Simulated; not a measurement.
# Sr4Pt4In2, r2SCAN: a self-consistent calculation at fixed positions

Program: an electronic-structure code (development build), plane waves with its own PAW datasets. The cell is a known structure type with other elements put in, then strained and with its atoms displaced. It was generated, and needn't be a real material.

## Input

Lengths are in Å, energies in eV and positions fractional. Keys for the starting density, mixing and convergence are left out.

```yaml
crystal:
  lattice:
    - [-0.121588, 6.02826, 0.000965]
    - [5.42001, -3.119772, -0.056904]
    - [2.09455, -0.040867, -7.972299]
  atoms:
    - { symbol: Sr, position: [0.520376, 0.738821, 0.630945] }
    - { symbol: Sr, position: [0.875181, 0.313638, 0.865214] }
    - { symbol: Sr, position: [0.501192, 0.342111, 0.339432] }
    - { symbol: Sr, position: [0.24703, 0.671531, 0.154793] }
    - { symbol: Pt, position: [0.29537, 0.264398, 0.998806] }
    - { symbol: Pt, position: [0.049652, 0.773251, 0.521833] }
    - { symbol: Pt, position: [0.745405, 0.69998, 0.979497] }
    - { symbol: Pt, position: [0.986122, 0.230754, 0.498701] }
    - { symbol: In, position: [0.121427, 0.012518, 0.756898] }
    - { symbol: In, position: [0.897317, 0.041141, 0.250774] }
kpoints:
  mp_grid: { grid: [4, 4, 3], shift: [0.5, 0.0, 0.5] }
magnetization:
  spin_polarized: false
scf:
  occupations: { method: cold, width: 0.1153 }
  lower_state_search: "off"
hamiltonian:
  pseudopotentials: { kind: paw }
  xc: r2scan
basis:
  ecutwfc: 500
```

## Result

- Free energy: -75598.2220 eV per cell, -7559.8222 eV per atom (its zero depends on the PAW datasets)
- Energy extrapolated to zero smearing: -75598.2231 eV per cell
- Valence electrons: 138
- k-points at the start of the run: 24
- Spin: not polarised

Electrons near each atom are the smooth valence density's integral over a sphere (radii in Å: Sr 1.40, Pt 1.40, In 1.40). The spheres may overlap, only waves up to 11 Å⁻¹ are summed, and the values aren't ionic charges.

| Atom | Electrons |
|---|---|
| Sr 1 | 8.10 |
| Sr 2 | 8.10 |
| Sr 3 | 8.09 |
| Sr 4 | 8.05 |
| Pt 5 | 17.06 |
| Pt 6 | 16.96 |
| Pt 7 | 17.07 |
| Pt 8 | 17.11 |
| In 9 | 11.79 |
| In 10 | 11.67 |

Long-wave Fourier components of the smooth valence density, as its integral over the cell times exp(-iG·r), in electrons:

| h k l | d, Å | Re | Im |
|---|---|---|---|
| 0 0 1 | 7.950 | 0.57 | 2.76 |
| 1 -1 0 | 5.294 | 34.6 | 1.78 |
| 0 1 0 | 5.166 | 7.94 | -3.39 |
| 1 0 0 | 5.119 | 31.7 | -4.78 |
| 0 1 1 | 4.973 | -16.7 | 0.44 |
| 1 -1 -1 | 4.710 | 12.2 | -6.84 |
| 1 0 1 | 4.587 | -18.8 | 7.24 |
| 1 -1 1 | 4.155 | 26.9 | -4.04 |
| 1 0 -1 | 4.068 | -22.2 | -2.82 |
| 0 0 2 | 3.975 | 28.2 | 0.88 |
| 0 1 -1 | 3.888 | -4.34 | -5.63 |
| 0 1 2 | 3.651 | 4.26 | -0.83 |
| 1 -1 -2 | 3.407 | 3.65 | -11.3 |
| 1 0 2 | 3.360 | -2.54 | 1.20 |

This state isn't known to be the ground state.
